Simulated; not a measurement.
# LaO6N3, r2SCAN: a self-consistent calculation at fixed positions

Program: an electronic-structure code (development build), plane waves with its own PAW datasets. The cell is strained, with displaced atoms. It was generated, and needn't be a real material.

## Input

Lengths are in Å, energies in eV and positions fractional. Keys for the starting density, mixing and convergence are left out.

```yaml
crystal:
  lattice:
    - [5.196199, 2.996188, 1.336459]
    - [-5.200914, 3.004038, 1.337171]
    - [0.004441, -5.998357, 1.332617]
  atoms:
    - { symbol: La, position: [0.281265, 0.277496, 0.27161] }
    - { symbol: O, position: [0.549402, 0.146245, 0.149689] }
    - { symbol: O, position: [0.147549, 0.562091, 0.151791] }
    - { symbol: O, position: [0.153639, 0.150295, 0.557171] }
    - { symbol: O, position: [0.61664, 0.864502, 0.86659] }
    - { symbol: O, position: [0.864958, 0.605653, 0.87043] }
    - { symbol: O, position: [0.845159, 0.847488, 0.600592] }
    - { symbol: "N", position: [0.42202, 0.881912, 0.889764] }
    - { symbol: "N", position: [0.881596, 0.418735, 0.885759] }
    - { symbol: "N", position: [0.892376, 0.887327, 0.432762] }
kpoints:
  mp_grid: { grid: [5, 5, 5], shift: [0.0, 0.0, 0.0] }
magnetization:
  spin_polarized: false
scf:
  occupations: { method: cold, width: 0.1494 }
  lower_state_search: "off"
hamiltonian:
  pseudopotentials: { kind: paw }
  xc: r2scan
basis:
  ecutwfc: 500
```

## Result

- Free energy: -10823.8601 eV per cell, -1082.3860 eV per atom (its zero depends on the PAW datasets)
- Energy extrapolated to zero smearing: -10823.8601 eV per cell
- Valence electrons: 62
- k-points at the start of the run: 63
- Spin: not polarised

Electrons near each atom are the smooth valence density's integral over a sphere (radii in Å: La 1.40, O 0.95, N 1.02). The spheres may overlap, only waves up to 11 Å⁻¹ are summed, and the values aren't ionic charges.

| Atom | Electrons |
|---|---|
| La 1 | 8.19 |
| O 2 | 6.14 |
| O 3 | 6.20 |
| O 4 | 6.09 |
| O 5 | 5.94 |
| O 6 | 6.09 |
| O 7 | 6.02 |
| N 8 | 6.06 |
| N 9 | 6.43 |
| N 10 | 6.13 |

Long-wave Fourier components of the smooth valence density, as its integral over the cell times exp(-iG·r), in electrons:

| h k l | d, Å | Re | Im |
|---|---|---|---|
| 0 1 -1 | 5.199 | 4.76 | -0.10 |
| 1 -1 0 | 5.199 | 4.91 | -0.57 |
| 1 0 -1 | 5.193 | 5.63 | -0.28 |
| 0 1 0 | 3.661 | 4.61 | 2.60 |
| 1 0 0 | 3.660 | 4.50 | 2.42 |
| 0 0 1 | 3.659 | 5.14 | 1.84 |
| 1 -2 1 | 3.003 | -8.77 | 3.79 |
| 1 1 -2 | 2.999 | -10.0 | 1.30 |
| 2 -1 -1 | 2.999 | -9.59 | -2.79 |
| 1 1 -1 | 2.993 | -19.0 | 0.32 |
| 1 -1 1 | 2.993 | -19.9 | 0.41 |
| 1 -1 -1 | 2.991 | -19.0 | -0.53 |
| 0 2 -2 | 2.600 | 14.0 | -0.25 |
| 2 -2 0 | 2.599 | 14.0 | 0.31 |

This state isn't known to be the ground state.
